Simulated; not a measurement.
# PbTe, r2SCAN: a self-consistent calculation at fixed positions

Program: an electronic-structure code (development build), plane waves with its own PAW datasets. The cell is strained, with displaced atoms. It was generated, and needn't be a real material.

## Input

Lengths are in Å, energies in eV and positions fractional. Keys for the starting density, mixing and convergence are left out.

```yaml
crystal:
  lattice:
    - [0.064872, 3.221495, 3.196008]
    - [3.2401, 0.028872, 3.232008]
    - [3.199613, 3.217008, 0.069359]
  atoms:
    - { symbol: Pb, position: [0.056257, 0.015376, 0.931736] }
    - { symbol: Te, position: [0.430336, 0.580076, 0.566332] }
kpoints:
  mp_grid: { grid: [5, 5, 5], shift: [0.0, 0.5, 0.5] }
magnetization:
  spin_polarized: false
scf:
  occupations: { method: fermi_dirac }
  lower_state_search: "off"
hamiltonian:
  pseudopotentials: { kind: paw }
  xc: r2scan
basis:
  ecutwfc: 500
```

## Result

- Free energy: -18915.8584 eV per cell, -9457.9292 eV per atom (its zero depends on the PAW datasets)
- Energy extrapolated to zero smearing: -18915.8583 eV per cell
- Valence electrons: 30
- k-points at the start of the run: 63
- Spin: not polarised

Electrons near each atom are the smooth valence density's integral over a sphere (radii in Å: Pb 1.40, Te 1.40). The spheres may overlap, only waves up to 11 Å⁻¹ are summed, and the values aren't ionic charges.

| Atom | Electrons |
|---|---|
| Pb 1 | 12.06 |
| Te 2 | 14.26 |

Long-wave Fourier components of the smooth valence density, as its integral over the cell times exp(-iG·r), in electrons:

| h k l | d, Å | Re | Im |
|---|---|---|---|
| 1 1 1 | 3.747 | -0.81 | 4.95 |
| 0 1 0 | 3.702 | -0.75 | 4.44 |
| 1 0 0 | 3.646 | -1.55 | -7.67 |
| 0 0 1 | 3.639 | -1.89 | 8.07 |
| 1 0 1 | 3.205 | 17.9 | 0.81 |
| 0 1 1 | 3.186 | 13.5 | -5.43 |
| 1 1 0 | 3.178 | 17.0 | -4.09 |
| 1 2 1 | 2.288 | 9.17 | -6.54 |
| 2 1 1 | 2.268 | 11.9 | -2.25 |
| 1 1 2 | 2.268 | 9.17 | -3.41 |
| 1 -1 0 | 2.251 | 9.10 | 4.30 |
| 0 1 -1 | 2.245 | 11.4 | -3.21 |
| 1 0 -1 | 2.214 | 8.04 | 1.57 |
| 2 1 2 | 1.945 | -1.01 | 2.80 |

This state isn't known to be the ground state.
